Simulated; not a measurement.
# Mn2Cs2C6N6, r2SCAN: a self-consistent calculation at fixed positions

Program: an electronic-structure code (development build), plane waves with its own PAW datasets. The cell is disordered. It was generated, and needn't be a real material.

## Input

Lengths are in Å, energies in eV and positions fractional. Keys for the starting density, mixing and convergence are left out.

```yaml
crystal:
  lattice:
    - [6.92876, -2.387652, -0.121673]
    - [-0.063886, 5.994356, -0.755578]
    - [-1.46637, -0.156989, 8.267243]
  atoms:
    - { symbol: Mn, position: [0.654162, 0.232799, 0.322086] }
    - { symbol: Mn, position: [0.082382, 0.30549, 0.488084] }
    - { symbol: Cs, position: [0.603018, 0.763083, 0.579752] }
    - { symbol: Cs, position: [0.420036, 0.549995, 0.030235] }
    - { symbol: C, position: [0.022375, 0.324234, 0.177634] }
    - { symbol: C, position: [0.911023, 0.30927, 0.913066] }
    - { symbol: C, position: [0.840092, 0.627843, 0.905658] }
    - { symbol: C, position: [0.995001, 0.705974, 0.451811] }
    - { symbol: C, position: [0.855192, 0.897868, 0.291682] }
    - { symbol: C, position: [0.073524, 0.109115, 0.743803] }
    - { symbol: "N", position: [0.865051, 0.559714, 0.194892] }
    - { symbol: "N", position: [0.587316, 0.286427, 0.734169] }
    - { symbol: "N", position: [0.240159, 0.151567, 0.24811] }
    - { symbol: "N", position: [0.368637, 0.124191, 0.483828] }
    - { symbol: "N", position: [0.967151, 0.960171, 0.078626] }
    - { symbol: "N", position: [0.952652, 0.508477, 0.707518] }
kpoints:
  mp_grid: { grid: [3, 3, 3], shift: [0.0, 0.5, 0.5] }
magnetization:
  spin_polarized: false
scf:
  occupations: { method: gaussian, width: 0.286 }
  lower_state_search: "off"
hamiltonian:
  pseudopotentials: { kind: paw }
  xc: r2scan
basis:
  ecutwfc: 500
```

## Result

- Free energy: -22938.7527 eV per cell, -1433.6720 eV per atom (its zero depends on the PAW datasets)
- Energy extrapolated to zero smearing: -22938.4210 eV per cell
- Valence electrons: 102
- k-points at the start of the run: 14
- Spin: not polarised

Electrons near each atom are the smooth valence density's integral over a sphere (radii in Å: Mn 1.40, Cs 1.40, C 1.06, N 1.02). The spheres may overlap, only waves up to 11 Å⁻¹ are summed, and the values aren't ionic charges.

| Atom | Electrons |
|---|---|
| Mn 1 | 13.63 |
| Mn 2 | 13.71 |
| Cs 3 | 6.69 |
| Cs 4 | 6.68 |
| C 5 | 3.02 |
| C 6 | 2.97 |
| C 7 | 2.96 |
| C 8 | 2.95 |
| C 9 | 3.04 |
| C 10 | 2.92 |
| N 11 | 4.28 |
| N 12 | 4.16 |
| N 13 | 4.23 |
| N 14 | 4.21 |
| N 15 | 4.24 |
| N 16 | 4.21 |

Long-wave Fourier components of the smooth valence density, as its integral over the cell times exp(-iG·r), in electrons:

| h k l | d, Å | Re | Im |
|---|---|---|---|
| 0 0 1 | 8.078 | -16.9 | -14.3 |
| 1 0 0 | 6.719 | 15.1 | 11.2 |
| 1 0 -1 | 5.899 | -3.73 | 3.44 |
| 0 1 0 | 5.571 | -8.64 | -26.0 |
| 1 -1 0 | 5.354 | 2.15 | -0.33 |
| 0 1 -1 | 5.124 | 4.98 | 19.9 |
| 1 0 1 | 4.652 | 2.76 | 2.79 |
| 1 -1 1 | 4.495 | 1.75 | -1.94 |
| 1 -1 -1 | 4.431 | 10.2 | -4.80 |
| 0 1 1 | 4.188 | -13.4 | 7.87 |
| 0 0 2 | 4.039 | 0.76 | 3.17 |
| 1 0 -2 | 3.893 | 10.5 | -12.5 |
| 1 1 -1 | 3.753 | 8.02 | 6.05 |
| 1 1 0 | 3.679 | -9.49 | -5.67 |

This state isn't known to be the ground state.
